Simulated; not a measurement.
# Cl6Ni2, PBEsol: a self-consistent calculation at fixed positions

Program: an electronic-structure code (development build), plane waves with its own PAW datasets. The cell is a known structure type with other elements put in, at an estimated volume. It was generated, and needn't be a real material.

## Input

Lengths are in Å, energies in eV and positions fractional. Keys for the starting density, mixing and convergence are left out.

```yaml
crystal:
  lattice:
    - [3.120684, 5.405178, 0.0]
    - [-3.120684, 5.405178, 0.0]
    - [0.0, 0.0, 5.632304]
  atoms:
    - { symbol: Cl, position: [0.31, 0.69, 0.25] }
    - { symbol: Cl, position: [0.31, 0.0, 0.75] }
    - { symbol: Cl, position: [0.0, 0.31, 0.25] }
    - { symbol: Cl, position: [0.69, 0.31, 0.75] }
    - { symbol: Cl, position: [0.69, 0.0, 0.25] }
    - { symbol: Cl, position: [0.0, 0.69, 0.75] }
    - { symbol: Ni, position: [0.0, 0.0, 0.0] }
    - { symbol: Ni, position: [0.0, 0.0, 0.5] }
kpoints:
  mp_grid: { grid: [4, 4, 3], shift: [0.0, 0.0, 0.5] }
magnetization:
  spin_polarized: false
scf:
  occupations: { method: fermi_dirac }
  lower_state_search: "off"
hamiltonian:
  pseudopotentials: { kind: paw }
  xc: pbesol
basis:
  ecutwfc: 420
```

## Result

- Free energy: -17977.5879 eV per cell, -2247.1985 eV per atom (its zero depends on the PAW datasets)
- Energy extrapolated to zero smearing: -17977.4208 eV per cell
- Valence electrons: 78
- k-points at the start of the run: 8
- Spin: not polarised

Electrons near each atom are the smooth valence density's integral over a sphere (radii in Å: Cl 1.28, Ni 1.38). The spheres may overlap, only waves up to 11 Å⁻¹ are summed, and the values aren't ionic charges.

| Atom | Electrons |
|---|---|
| Cl 1 | 6.08 |
| Cl 2 | 6.08 |
| Cl 3 | 6.08 |
| Cl 4 | 6.08 |
| Cl 5 | 6.08 |
| Cl 6 | 6.08 |
| Ni 7 | 17.42 |
| Ni 8 | 17.42 |

Long-wave Fourier components of the smooth valence density, as its integral over the cell times exp(-iG·r), in electrons:

| h k l | d, Å | Re | Im |
|---|---|---|---|
| 1 0 0 | 5.405 | 35.2 | 0.00 |
| 1 1 0 | 5.405 | 35.2 | 0.00 |
| 0 1 0 | 5.405 | 35.2 | 0.00 |
| 1 -1 0 | 3.121 | 16.8 | 0.00 |
| 2 1 0 | 3.121 | 16.8 | 0.00 |
| 1 2 0 | 3.121 | 16.8 | 0.00 |
| 0 0 2 | 2.816 | 7.23 | 0.00 |
| 1 2 1 | 2.730 | 15.0 | 0.00 |
| 1 2 -1 | 2.730 | -15.0 | 0.00 |
| 1 -1 1 | 2.730 | 15.0 | 0.00 |
| 1 -1 -1 | 2.730 | -15.0 | 0.00 |
| 2 1 1 | 2.730 | -15.0 | 0.00 |
| 2 1 -1 | 2.730 | 15.0 | 0.00 |
| 2 0 0 | 2.703 | 22.4 | 0.00 |

This state isn't known to be the ground state.
